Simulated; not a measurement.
# Pd2Se6Ta2, r2SCAN: a self-consistent calculation at fixed positions

Program: an electronic-structure code (development build), plane waves with its own PAW datasets. The cell is a known structure type with other elements put in, at an estimated volume. It was generated, and needn't be a real material.

## Input

Lengths are in Å, energies in eV and positions fractional. Keys for the starting density, mixing and convergence are left out.

```yaml
crystal:
  lattice:
    - [3.472013, 0.0, 0.0]
    - [1.736007, -7.231415, 0.0]
    - [0.0, 0.0, -7.97015]
  atoms:
    - { symbol: Pd, position: [0.998, 0.004, 0.75] }
    - { symbol: Pd, position: [0.002, 0.996, 0.25] }
    - { symbol: Se, position: [0.893, 0.214, 0.015] }
    - { symbol: Se, position: [0.107, 0.786, 0.515] }
    - { symbol: Se, position: [0.675, 0.65, 0.836] }
    - { symbol: Se, position: [0.325, 0.35, 0.336] }
    - { symbol: Ta, position: [0.2621, 0.4758, 0.012] }
    - { symbol: Ta, position: [0.7379, 0.5242, 0.512] }
    - { symbol: Se, position: [0.668, 0.664, 0.186] }
    - { symbol: Se, position: [0.332, 0.336, 0.686] }
kpoints:
  mp_grid: { grid: [5, 3, 3], shift: [0.0, 0.5, 0.5] }
magnetization:
  spin_polarized: false
scf:
  occupations: { method: fermi_dirac, width: 0.0149 }
  lower_state_search: "off"
hamiltonian:
  pseudopotentials: { kind: paw }
  xc: r2scan
basis:
  ecutwfc: 500
```

## Result

- Free energy: -66733.2798 eV per cell, -6673.3280 eV per atom (its zero depends on the PAW datasets)
- Energy extrapolated to zero smearing: -66733.2767 eV per cell
- Valence electrons: 158
- k-points at the start of the run: 16
- Spin: not polarised

Electrons near each atom are the smooth valence density's integral over a sphere (radii in Å: Pd 1.40, Se 1.40, Ta 1.40). The spheres may overlap, only waves up to 11 Å⁻¹ are summed, and the values aren't ionic charges.

| Atom | Electrons |
|---|---|
| Pd 1 | 17.12 |
| Pd 2 | 17.12 |
| Se 3 | 15.29 |
| Se 4 | 15.29 |
| Se 5 | 15.24 |
| Se 6 | 15.24 |
| Ta 7 | 11.35 |
| Ta 8 | 11.35 |
| Se 9 | 15.19 |
| Se 10 | 15.19 |

Long-wave Fourier components of the smooth valence density, as its integral over the cell times exp(-iG·r), in electrons:

| h k l | d, Å | Re | Im |
|---|---|---|---|
| 0 1 0 | 7.231 | -15.1 | 0.00 |
| 0 1 1 | 5.356 | 0.64 | -9.14 |
| 0 1 -1 | 5.356 | -0.64 | -9.14 |
| 0 0 2 | 3.985 | -15.6 | -3.21 |
| 0 2 0 | 3.616 | 0.97 | 0.00 |
| 0 1 2 | 3.490 | -20.5 | -2.27 |
| 0 1 -2 | 3.490 | -20.5 | 2.27 |
| 1 0 0 | 3.376 | 20.4 | 0.00 |
| 1 1 0 | 3.376 | 20.4 | 0.00 |
| 0 2 1 | 3.293 | 0.70 | -24.8 |
| 0 2 -1 | 3.293 | -0.70 | -24.8 |
| 1 0 1 | 3.109 | 0.79 | 18.1 |
| 1 0 -1 | 3.109 | -0.79 | 18.1 |
| 1 1 1 | 3.109 | -0.79 | -18.1 |

This state isn't known to be the ground state.
